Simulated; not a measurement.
# Ge2Lu2Au2, a composed functional: a self-consistent calculation at fixed positions

Program: an electronic-structure code (development build), plane waves with its own PAW datasets. The cell is strained, with displaced atoms. It was generated, and needn't be a real material.

## Input

Lengths are in Å, energies in eV and positions fractional. Keys for the starting density, mixing and convergence are left out.

```yaml
crystal:
  lattice:
    - [4.443079, -0.002545, -0.004287]
    - [-2.223743, 3.85042, 0.00099]
    - [-0.006967, -0.002165, 7.221297]
  atoms:
    - { symbol: Ge, position: [0.333176, 0.667584, 0.296035] }
    - { symbol: Ge, position: [0.653956, 0.406436, 0.748482] }
    - { symbol: Lu, position: [0.988936, 0.935096, 0.032078] }
    - { symbol: Lu, position: [0.987575, 0.990524, 0.471454] }
    - { symbol: Au, position: [0.236727, 0.611705, 0.724127] }
    - { symbol: Au, position: [0.738703, 0.364137, 0.200972] }
kpoints:
  mp_grid: { grid: [5, 5, 3], shift: [0.0, 0.0, 0.5] }
magnetization:
  spin_polarized: false
scf:
  occupations: { method: fermi_dirac }
  lower_state_search: "off"
hamiltonian:
  pseudopotentials: { kind: paw }
  xc: { exchange: { slater: 0.52, b88: 0.48 }, correlation: vwn5 }
basis:
  ecutwfc: 420
```

## Result

- Free energy: -64018.2999 eV per cell, -10669.7167 eV per atom (its zero depends on the PAW datasets)
- Energy extrapolated to zero smearing: -64018.2684 eV per cell
- Valence electrons: 116
- k-points at the start of the run: 38
- Spin: not polarised

Electrons near each atom are the smooth valence density's integral over a sphere (radii in Å: Ge 1.40, Lu 1.40, Au 1.40). The spheres may overlap, only waves up to 11 Å⁻¹ are summed, and the values aren't ionic charges.

| Atom | Electrons |
|---|---|
| Ge 1 | 13.24 |
| Ge 2 | 13.28 |
| Lu 3 | 23.00 |
| Lu 4 | 22.88 |
| Au 5 | 18.09 |
| Au 6 | 18.13 |

Long-wave Fourier components of the smooth valence density, as the integral over the cell of the density times exp(-iG·r), in electrons:

| h k l | d, Å | Re | Im |
|---|---|---|---|
| 0 0 1 | 7.221 | -1.46 | -7.57 |
| 1 -1 0 | 3.850 | 12.5 | -7.67 |
| 0 1 0 | 3.849 | 2.69 | 10.9 |
| 1 0 0 | 3.846 | 27.2 | 2.40 |
| 0 0 2 | 3.611 | -8.31 | -7.23 |
| 1 -1 -1 | 3.399 | -0.93 | -11.1 |
| 0 1 -1 | 3.398 | 0.45 | 11.2 |
| 1 0 -1 | 3.397 | -7.36 | 14.3 |
| 0 1 1 | 3.396 | -2.44 | -12.8 |
| 1 -1 1 | 3.395 | -0.84 | -15.0 |
| 1 0 1 | 3.392 | 9.44 | 2.43 |
| 1 -1 -2 | 2.635 | 53.4 | -6.77 |
| 1 0 -2 | 2.635 | 30.7 | 5.58 |
| 0 1 -2 | 2.634 | 56.8 | 1.16 |

This state isn't known to be the ground state.
